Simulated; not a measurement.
# NaOZr2F11, PBE: a self-consistent calculation at fixed positions

Program: an electronic-structure code (development build), plane waves with its own PAW datasets. The cell is a known structure type with other elements put in, at an estimated volume. It was generated, and needn't be a real material.

## Input

Lengths are in Å, energies in eV and positions fractional. Keys for the starting density, mixing and convergence are left out.

```yaml
crystal:
  lattice:
    - [4.526091, 3.355628, 0.0]
    - [4.526091, -3.355628, 0.0]
    - [3.423632, 0.0, -6.939389]
  atoms:
    - { symbol: Na, position: [0.0, 0.0, 0.0] }
    - { symbol: O, position: [0.0, 0.0, 0.5] }
    - { symbol: Zr, position: [0.5049, 0.5049, 0.76426] }
    - { symbol: Zr, position: [0.4951, 0.4951, 0.23574] }
    - { symbol: F, position: [0.5, 0.5, 0.5] }
    - { symbol: F, position: [0.3292, 0.6708, 0.0] }
    - { symbol: F, position: [0.6708, 0.3292, 0.0] }
    - { symbol: F, position: [0.2479, 0.2479, 0.3506] }
    - { symbol: F, position: [0.7521, 0.7521, 0.6494] }
    - { symbol: F, position: [0.2668, 0.2668, 0.8905] }
    - { symbol: F, position: [0.7332, 0.7332, 0.1095] }
    - { symbol: F, position: [0.222, 0.8088, 0.6876] }
    - { symbol: F, position: [0.1912, 0.778, 0.3124] }
    - { symbol: F, position: [0.778, 0.1912, 0.3124] }
    - { symbol: F, position: [0.8088, 0.222, 0.6876] }
kpoints:
  mp_grid: { grid: [4, 4, 3], shift: [0.5, 0.5, 0.0] }
magnetization:
  spin_polarized: false
scf:
  occupations: { method: fermi_dirac, width: 0.1377 }
  lower_state_search: "off"
hamiltonian:
  pseudopotentials: { kind: paw }
  xc: pbe
basis:
  ecutwfc: 420
```

## Result

- Free energy: -19319.4984 eV per cell, -1287.9666 eV per atom (its zero depends on the PAW datasets)
- Energy extrapolated to zero smearing: -19319.2618 eV per cell
- Valence electrons: 116
- k-points at the start of the run: 16
- Spin: not polarised

Electrons near each atom are the smooth valence density's integral over a sphere (radii in Å: Na 1.40, O 0.95, Zr 1.40, F 0.96). The spheres may overlap, only waves up to 11 Å⁻¹ are summed, and the values aren't ionic charges.

| Atom | Electrons |
|---|---|
| Na 1 | 8.44 |
| O 2 | 4.94 |
| Zr 3 | 10.49 |
| Zr 4 | 10.49 |
| F 5 | 6.78 |
| F 6 | 6.77 |
| F 7 | 6.77 |
| F 8 | 6.64 |
| F 9 | 6.64 |
| F 10 | 6.74 |
| F 11 | 6.74 |
| F 12 | 6.63 |
| F 13 | 6.63 |
| F 14 | 6.63 |
| F 15 | 6.63 |

Long-wave Fourier components of the smooth valence density, as its integral over the cell times exp(-iG·r), in electrons:

| h k l | d, Å | Re | Im |
|---|---|---|---|
| 0 0 1 | 6.939 | 3.43 | 0.00 |
| 0 1 0 | 5.173 | -11.5 | 0.00 |
| 1 0 0 | 5.173 | -11.5 | 0.00 |
| 0 1 1 | 4.854 | -4.44 | 0.00 |
| 1 0 1 | 4.854 | -4.44 | 0.00 |
| 1 1 1 | 4.470 | 2.28 | 0.00 |
| 1 1 0 | 4.059 | 45.3 | 0.00 |
| 1 1 2 | 3.515 | -4.29 | 0.00 |
| 0 0 2 | 3.470 | -1.88 | 0.00 |
| 1 -1 0 | 3.356 | 27.0 | 0.00 |
| 0 1 2 | 3.352 | 29.8 | 0.00 |
| 1 0 2 | 3.352 | 29.8 | 0.00 |
| 1 -1 1 | 3.021 | 1.46 | 0.00 |
| 1 -1 -1 | 3.021 | 1.46 | 0.00 |

This state isn't known to be the ground state.
